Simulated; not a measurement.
# ZrIr3B2, PBEsol +U with spin-orbit coupling: a self-consistent calculation at fixed positions

Program: an electronic-structure code (development build), plane waves with its own PAW datasets. The cell is a known structure type with other elements put in, then strained and with its atoms displaced. It was generated, and needn't be a real material.

## Input

Lengths are in Å, energies in eV and positions fractional. Keys for the starting density, mixing and convergence are left out.

```yaml
crystal:
  lattice:
    - [2.583509, 4.374829, 0.137084]
    - [-2.542809, 4.351331, 0.03637]
    - [0.063021, 0.062664, 3.136589]
  atoms:
    - { symbol: Zr, position: [0.998885, 0.002717, 0.004122] }
    - { symbol: Ir, position: [0.515673, 0.55528, 0.447759], spin: 1, spin_axis: [0.02008, 0.01997, 0.9996] }
    - { symbol: Ir, position: [0.477677, 0.038404, 0.454533], spin: 1, spin_axis: [0.02008, 0.01997, 0.9996] }
    - { symbol: Ir, position: [0.984092, 0.524782, 0.476978], spin: 1, spin_axis: [0.02008, 0.01997, 0.9996] }
    - { symbol: B, position: [0.348176, 0.305065, 0.962954] }
    - { symbol: B, position: [0.719475, 0.644804, 0.019571] }
kpoints:
  mp_grid: { grid: [4, 4, 6], shift: [0.0, 0.5, 0.0] }
magnetization:
  noncollinear: true
  spin_orbit: true
scf:
  occupations: { method: fermi_dirac }
hamiltonian:
  pseudopotentials: { kind: paw_fr }
  xc: pbesol
  hubbard:
    projectors: all-electron-ortho-atomic
    sites: [{ species: Ir, l: d, u_eff: 1.06 }]
basis:
  ecutwfc: 420
```

## Result

- Free energy: -39923.1020 eV per cell, -6653.8503 eV per atom (its zero depends on the PAW datasets)
- Energy extrapolated to zero smearing: -39923.0619 eV per cell
- Valence electrons: 69
- k-points at the start of the run: 96
- Spin: spinor wavefunctions, with every site's spin moment under 0.01 μB

Electrons near each atom are the smooth valence density's integral over a sphere (radii in Å: Zr 1.40, Ir 1.40, B 1.15). The spheres may overlap, only waves up to 11 Å⁻¹ are summed, and the values aren't ionic charges.

| Atom | Electrons |
|---|---|
| Zr 1 | 10.13 |
| Ir 2 | 17.02 |
| Ir 3 | 17.04 |
| Ir 4 | 17.10 |
| B 5 | 3.52 |
| B 6 | 4.16 |

Eigenvalues of the Hubbard occupation matrices (spin and orbital together):

- Ir 2 5d: 0.71 0.71 0.75 0.75 0.79 0.79 0.82 0.82 0.87 0.87
- Ir 3 5d: 0.72 0.73 0.74 0.74 0.78 0.78 0.83 0.83 0.86 0.86
- Ir 4 5d: 0.72 0.72 0.74 0.74 0.78 0.78 0.82 0.82 0.86 0.86

Long-wave Fourier components of the smooth valence density, as its integral over the cell times exp(-iG·r), in electrons:

| h k l | d, Å | Re | Im |
|---|---|---|---|
| 1 0 0 | 4.433 | -6.21 | 1.20 |
| 0 1 0 | 4.402 | -6.14 | 2.92 |
| 1 1 0 | 4.360 | -8.42 | -3.57 |
| 0 0 1 | 3.133 | -21.0 | -7.87 |
| 1 0 1 | 2.627 | 12.3 | 3.47 |
| 1 1 1 | 2.593 | 11.5 | 3.12 |
| 0 1 -1 | 2.569 | 10.7 | -3.60 |
| 1 -1 0 | 2.562 | -1.13 | -4.03 |
| 2 1 0 | 2.537 | -0.52 | 3.73 |
| 0 1 1 | 2.536 | 12.3 | -0.91 |
| 1 2 0 | 2.520 | 1.17 | 7.15 |
| 1 1 -1 | 2.498 | 13.3 | 1.18 |
| 1 0 -1 | 2.495 | 10.7 | -3.74 |
| 2 0 0 | 2.216 | 22.7 | 2.41 |

This state isn't known to be the ground state.
